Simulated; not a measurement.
# Te2Cu3O6Br2, PBE: a self-consistent calculation at fixed positions

Program: an electronic-structure code (development build), plane waves with its own PAW datasets. The cell is strained, with displaced atoms. It was generated, and needn't be a real material.

## Input

Lengths are in Å, energies in eV and positions fractional. Keys for the starting density, mixing and convergence are left out.

```yaml
crystal:
  lattice:
    - [-8.085483, 0.022779, 0.167605]
    - [-1.455272, -3.222723, 4.506539]
    - [-1.472712, 3.244133, 4.516192]
  atoms:
    - { symbol: Te, position: [0.75926, 0.645577, 0.660893] }
    - { symbol: Te, position: [0.24591, 0.318176, 0.341083] }
    - { symbol: Cu, position: [0.650545, 0.067839, 0.106364] }
    - { symbol: Cu, position: [0.351672, 0.915419, 0.913639] }
    - { symbol: O, position: [0.643107, 0.380539, 0.764696] }
    - { symbol: O, position: [0.367671, 0.233677, 0.608277] }
    - { symbol: O, position: [0.370948, 0.594518, 0.212289] }
    - { symbol: O, position: [0.628458, 0.781346, 0.393707] }
    - { symbol: Cu, position: [0.498546, 0.515025, 0.498836] }
    - { symbol: O, position: [0.389149, 0.144216, 0.127205] }
    - { symbol: O, position: [0.636088, 0.8549, 0.852787] }
    - { symbol: Br, position: [0.864375, 0.213189, 0.219009] }
    - { symbol: Br, position: [0.146394, 0.7833, 0.792886] }
kpoints:
  mp_grid: { grid: [3, 4, 4], shift: [0.0, 0.0, 0.0] }
magnetization:
  spin_polarized: false
scf:
  occupations: { method: fermi_dirac }
  lower_state_search: "off"
hamiltonian:
  pseudopotentials: { kind: paw }
  xc: pbe
basis:
  ecutwfc: 420
```

## Result

- Free energy: -42799.7711 eV per cell, -3292.2901 eV per atom (its zero depends on the PAW datasets)
- Energy extrapolated to zero smearing: -42799.6813 eV per cell
- Valence electrons: 139
- k-points at the start of the run: 26
- Spin: not polarised

Electrons near each atom are the smooth valence density's integral over a sphere (radii in Å: Te 1.40, Cu 1.40, O 0.95, Br 1.40). The spheres may overlap, only waves up to 11 Å⁻¹ are summed, and the values aren't ionic charges.

| Atom | Electrons |
|---|---|
| Te 1 | 14.88 |
| Te 2 | 14.75 |
| Cu 3 | 18.72 |
| Cu 4 | 18.55 |
| O 5 | 5.75 |
| O 6 | 5.71 |
| O 7 | 5.69 |
| O 8 | 5.76 |
| Cu 9 | 18.86 |
| O 10 | 5.74 |
| O 11 | 5.71 |
| Br 12 | 6.05 |
| Br 13 | 6.06 |

Long-wave Fourier components of the smooth valence density, as its integral over the cell times exp(-iG·r), in electrons:

| h k l | d, Å | Re | Im |
|---|---|---|---|
| 1 0 0 | 7.639 | -54.0 | 0.62 |
| 0 0 1 | 5.251 | 0.09 | -1.24 |
| 0 1 0 | 5.237 | 2.36 | 1.00 |
| 1 0 1 | 4.787 | -5.75 | 0.13 |
| 1 1 0 | 4.757 | -9.86 | -2.47 |
| 1 1 1 | 4.575 | 17.6 | 3.37 |
| 0 1 1 | 4.480 | 21.0 | -2.12 |
| 1 -1 0 | 3.983 | 8.50 | 1.43 |
| 1 0 -1 | 3.979 | 6.92 | -2.71 |
| 2 0 0 | 3.819 | -19.1 | 1.32 |
| 2 1 1 | 3.535 | -7.87 | -1.16 |
| 2 0 1 | 3.424 | -12.5 | -0.55 |
| 1 -1 -1 | 3.407 | -80.3 | 0.83 |
| 2 1 0 | 3.406 | -9.37 | -0.71 |

This state isn't known to be the ground state.
